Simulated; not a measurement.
# HgPd, a composed functional: a self-consistent calculation at fixed positions

Program: an electronic-structure code (development build), plane waves with its own PAW datasets. The cell is a known structure type with other elements put in, at an estimated volume. It was generated, and needn't be a real material.

## Input

Lengths are in Å, energies in eV and positions fractional. Keys for the starting density, mixing and convergence are left out.

```yaml
crystal:
  lattice:
    - [3.082518, 0.0, 0.0]
    - [0.0, 3.082518, 0.0]
    - [0.0, 0.0, 3.696863]
  atoms:
    - { symbol: Hg, position: [0.0, 0.0, 0.0] }
    - { symbol: Pd, position: [0.5, 0.5, 0.5] }
kpoints:
  mp_grid: { grid: [4, 4, 3], shift: [0, 0, 0] }
magnetization:
  spin_polarized: false
scf:
  occupations: { method: fermi_dirac, width: 0.0939 }
hamiltonian:
  pseudopotentials: { kind: paw }
  xc: { exchange: pbe, correlation: pbe, exx: { coeff: 0.15 } }
basis:
  ecutwfc: 420
```

## Result

The hybrid ran on the mesh above. Its free energy and density were then corrected to a 6×6×5 mesh, by adding the change that a PBE run showed between the two meshes.

- Free energy: -20788.1137 eV per cell, -10394.0568 eV per atom (its zero depends on the PAW datasets)
- Valence electrons: 38
- k-points at the start of the run: 12
- Spin: not polarised

Electrons near each atom are the smooth valence density's integral over a sphere (radii in Å: Hg 1.40, Pd 1.40). The spheres may overlap, only waves up to 11 Å⁻¹ are summed, and the values aren't ionic charges.

| Atom | Electrons |
|---|---|
| Hg 1 | 18.67 |
| Pd 2 | 17.27 |

Long-wave Fourier components of the smooth valence density, as its integral over the cell times exp(-iG·r), in electrons:

| h k l | d, Å | Re | Im |
|---|---|---|---|
| 0 0 1 | 3.697 | 1.02 | 0.00 |
| 0 1 0 | 3.083 | 0.83 | 0.00 |
| 1 0 0 | 3.083 | 0.83 | 0.00 |
| 0 1 1 | 2.368 | 19.1 | 0.00 |
| 0 1 -1 | 2.368 | 19.1 | 0.00 |
| 1 0 1 | 2.368 | 19.1 | 0.00 |
| 1 0 -1 | 2.368 | 19.1 | 0.00 |
| 1 1 0 | 2.180 | 17.2 | 0.00 |
| 1 -1 0 | 2.180 | 17.2 | 0.00 |
| 1 1 1 | 1.878 | 0.27 | 0.00 |
| 1 1 -1 | 1.878 | 0.27 | 0.00 |
| 1 -1 1 | 1.878 | 0.27 | 0.00 |
| 1 -1 -1 | 1.878 | 0.27 | 0.00 |
| 0 0 2 | 1.848 | 13.3 | 0.00 |

This state isn't known to be the ground state.
